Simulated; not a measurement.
# HOPbGa, PBEsol with spin-orbit coupling: a self-consistent calculation at fixed positions

Program: an electronic-structure code (development build), plane waves with its own PAW datasets. The cell is a known structure type with other elements put in, then strained and with its atoms displaced. It was generated, and needn't be a real material.

## Input

Lengths are in Å, energies in eV and positions fractional. Keys for the starting density, mixing and convergence are left out.

```yaml
crystal:
  lattice:
    - [2.075921, 3.470596, -0.066255]
    - [-1.976466, 3.413175, -0.016933]
    - [-0.058263, -0.056735, 4.631227]
  atoms:
    - { symbol: H, position: [0.653494, 0.674613, 0.871153] }
    - { symbol: O, position: [0.333712, 0.347959, 0.447873] }
    - { symbol: Pb, position: [0.006241, 0.977601, 0.003875] }
    - { symbol: Ga, position: [0.66521, 0.654049, 0.536765] }
kpoints:
  mp_grid: { grid: [5, 5, 4], shift: [0.5, 0.0, 0.5] }
magnetization:
  noncollinear: true
  spin_orbit: true
scf:
  occupations: { method: fermi_dirac }
hamiltonian:
  pseudopotentials: { kind: paw_fr }
  xc: pbesol
basis:
  ecutwfc: 420
```

## Result

- Free energy: -16109.9516 eV per cell, -4027.4879 eV per atom (its zero depends on the PAW datasets)
- Energy extrapolated to zero smearing: -16109.9340 eV per cell
- Valence electrons: 34
- k-points at the start of the run: 50
- Spin: spinor wavefunctions, with every site's spin moment under 0.01 μB

Electrons near each atom are the smooth valence density's integral over a sphere (radii in Å: H 0.66, O 0.95, Pb 1.40, Ga 1.40). The spheres may overlap, only waves up to 11 Å⁻¹ are summed, and the values aren't ionic charges.

| Atom | Electrons |
|---|---|
| H 1 | 0.68 |
| O 2 | 5.38 |
| Pb 3 | 11.92 |
| Ga 4 | 11.94 |

Long-wave Fourier components of the smooth valence density, as its integral over the cell times exp(-iG·r), in electrons:

| h k l | d, Å | Re | Im |
|---|---|---|---|
| 0 0 1 | 4.629 | -4.67 | 1.10 |
| 1 0 0 | 3.534 | 0.78 | 4.49 |
| 0 1 0 | 3.448 | -0.23 | 5.88 |
| 1 1 0 | 3.440 | 1.96 | -4.16 |
| 1 0 -1 | 2.855 | 16.5 | -2.99 |
| 1 1 -1 | 2.793 | 8.40 | 4.97 |
| 0 1 1 | 2.777 | 10.5 | -3.05 |
| 1 0 1 | 2.765 | 9.53 | -4.46 |
| 0 1 -1 | 2.754 | 16.7 | -1.62 |
| 1 1 1 | 2.730 | 15.1 | 3.62 |
| 0 0 2 | 2.315 | 14.9 | -1.03 |
| 1 -1 0 | 2.025 | 14.8 | -0.95 |
| 2 1 0 | 2.020 | 14.7 | 0.71 |
| 1 2 0 | 1.972 | 14.1 | 1.61 |

This state isn't known to be the ground state.
